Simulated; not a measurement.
# Sr4Pd4In2, r2SCAN: a self-consistent calculation at fixed positions

Program: an electronic-structure code (development build), plane waves with its own PAW datasets. The cell is strained, with displaced atoms. It was generated, and needn't be a real material.

## Input

Lengths are in Å, energies in eV and positions fractional. Keys for the starting density, mixing and convergence are left out.

```yaml
crystal:
  lattice:
    - [0.003156, 6.158454, 0.001487]
    - [5.336857, -3.076485, -0.011812]
    - [2.016961, -0.000962, -8.271442]
  atoms:
    - { symbol: Sr, position: [0.473665, 0.687612, 0.653741] }
    - { symbol: Sr, position: [0.772221, 0.29668, 0.851035] }
    - { symbol: Sr, position: [0.523549, 0.302109, 0.345981] }
    - { symbol: Sr, position: [0.200578, 0.708196, 0.146384] }
    - { symbol: Pd, position: [0.276795, 0.275247, 0.008812] }
    - { symbol: Pd, position: [0.022217, 0.747068, 0.491011] }
    - { symbol: Pd, position: [0.727956, 0.732871, 0.017965] }
    - { symbol: Pd, position: [0.005234, 0.265731, 0.503141] }
    - { symbol: In, position: [0.137769, 0.003187, 0.757142] }
    - { symbol: In, position: [0.833051, 0.984883, 0.246374] }
kpoints:
  mp_grid: { grid: [4, 4, 2], shift: [0.5, 0.0, 0.0] }
magnetization:
  spin_polarized: false
scf:
  occupations: { method: fermi_dirac, width: 0.0269 }
  lower_state_search: "off"
hamiltonian:
  pseudopotentials: { kind: paw }
  xc: r2scan
basis:
  ecutwfc: 500
```

## Result

- Free energy: -53393.7432 eV per cell, -5339.3743 eV per atom (its zero depends on the PAW datasets)
- Energy extrapolated to zero smearing: -53393.7388 eV per cell
- Valence electrons: 138
- k-points at the start of the run: 16
- Spin: not polarised

Electrons near each atom are the smooth valence density's integral over a sphere (radii in Å: Sr 1.40, Pd 1.40, In 1.40). The spheres may overlap, only waves up to 11 Å⁻¹ are summed, and the values aren't ionic charges.

| Atom | Electrons |
|---|---|
| Sr 1 | 8.00 |
| Sr 2 | 8.00 |
| Sr 3 | 8.02 |
| Sr 4 | 8.03 |
| Pd 5 | 17.24 |
| Pd 6 | 17.21 |
| Pd 7 | 17.29 |
| Pd 8 | 17.21 |
| In 9 | 11.48 |
| In 10 | 11.51 |

Long-wave Fourier components of the smooth valence density, as its integral over the cell times exp(-iG·r), in electrons:

| h k l | d, Å | Re | Im |
|---|---|---|---|
| 0 0 1 | 8.267 | 1.26 | -3.42 |
| 1 0 0 | 5.297 | 27.3 | -1.37 |
| 1 -1 0 | 5.292 | 29.4 | -0.36 |
| 0 1 0 | 5.184 | 6.04 | 0.87 |
| 0 1 1 | 4.957 | 2.20 | 0.03 |
| 1 0 1 | 4.729 | -16.2 | 3.07 |
| 1 -1 -1 | 4.728 | 19.7 | 0.46 |
| 1 0 -1 | 4.232 | -32.1 | 1.97 |
| 1 -1 1 | 4.228 | 27.8 | -2.02 |
| 0 0 2 | 4.134 | 29.5 | -3.37 |
| 0 1 -1 | 3.984 | -3.98 | 0.31 |
| 0 1 2 | 3.690 | -0.49 | 0.53 |
| 1 -1 -2 | 3.470 | 0.98 | 4.59 |
| 1 0 2 | 3.470 | 6.18 | -2.53 |

This state isn't known to be the ground state.
